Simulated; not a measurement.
# Tl4Se4, PBE: a self-consistent calculation at fixed positions

Program: an electronic-structure code (development build), plane waves with its own PAW datasets. The cell is strained, with displaced atoms. It was generated, and needn't be a real material.

## Input

Lengths are in Å, energies in eV and positions fractional. Keys for the starting density, mixing and convergence are left out.

```yaml
crystal:
  lattice:
    - [-3.744409, 3.886862, 3.484995]
    - [3.8412, -3.845945, 3.549276]
    - [3.979735, 4.08127, -3.43792]
  atoms:
    - { symbol: Tl, position: [0.266404, 0.238252, 0.020671] }
    - { symbol: Tl, position: [0.765644, 0.752432, 0.001851] }
    - { symbol: Tl, position: [0.750796, 0.242275, 0.501643] }
    - { symbol: Tl, position: [0.239504, 0.751555, 0.502483] }
    - { symbol: Se, position: [0.705067, 0.184265, 0.859493] }
    - { symbol: Se, position: [0.164373, 0.312168, 0.489083] }
    - { symbol: Se, position: [0.310642, 0.809997, 0.137059] }
    - { symbol: Se, position: [0.815116, 0.685105, 0.515353] }
kpoints:
  mp_grid: { grid: [4, 4, 3], shift: [0.0, 0.5, 0.0] }
magnetization:
  spin_polarized: false
scf:
  occupations: { method: fermi_dirac }
  lower_state_search: "off"
hamiltonian:
  pseudopotentials: { kind: paw }
  xc: pbe
basis:
  ecutwfc: 420
```

## Result

- Free energy: -67654.5944 eV per cell, -8456.8243 eV per atom (its zero depends on the PAW datasets)
- Energy extrapolated to zero smearing: -67654.5855 eV per cell
- Valence electrons: 116
- k-points at the start of the run: 24
- Spin: not polarised

Electrons near each atom are the smooth valence density's integral over a sphere (radii in Å: Tl 1.40, Se 1.40). The spheres may overlap, only waves up to 11 Å⁻¹ are summed, and the values aren't ionic charges.

| Atom | Electrons |
|---|---|
| Tl 1 | 11.16 |
| Tl 2 | 11.18 |
| Tl 3 | 11.37 |
| Tl 4 | 11.30 |
| Se 5 | 14.94 |
| Se 6 | 15.00 |
| Se 7 | 14.91 |
| Se 8 | 14.96 |

Long-wave Fourier components of the smooth valence density, as its integral over the cell times exp(-iG·r), in electrons:

| h k l | d, Å | Re | Im |
|---|---|---|---|
| 0 0 1 | 5.746 | -10.1 | -0.63 |
| 1 -1 0 | 5.415 | -10.0 | -0.02 |
| 0 1 0 | 5.298 | 1.40 | 0.13 |
| 1 0 0 | 5.297 | 4.30 | 1.30 |
| 0 1 -1 | 5.242 | 1.66 | 0.40 |
| 1 0 -1 | 5.155 | 4.07 | -1.75 |
| 1 -1 1 | 3.979 | 2.67 | -3.14 |
| 1 -1 -1 | 3.904 | 2.20 | -0.69 |
| 1 1 -1 | 3.516 | 15.8 | 0.09 |
| 1 0 1 | 3.258 | -34.9 | 0.36 |
| 0 1 1 | 3.237 | 28.2 | 0.60 |
| 0 1 -2 | 3.199 | -31.6 | 0.06 |
| 1 0 -2 | 3.159 | 31.2 | -0.85 |
| 1 -2 1 | 3.110 | 34.1 | -0.46 |

This state isn't known to be the ground state.
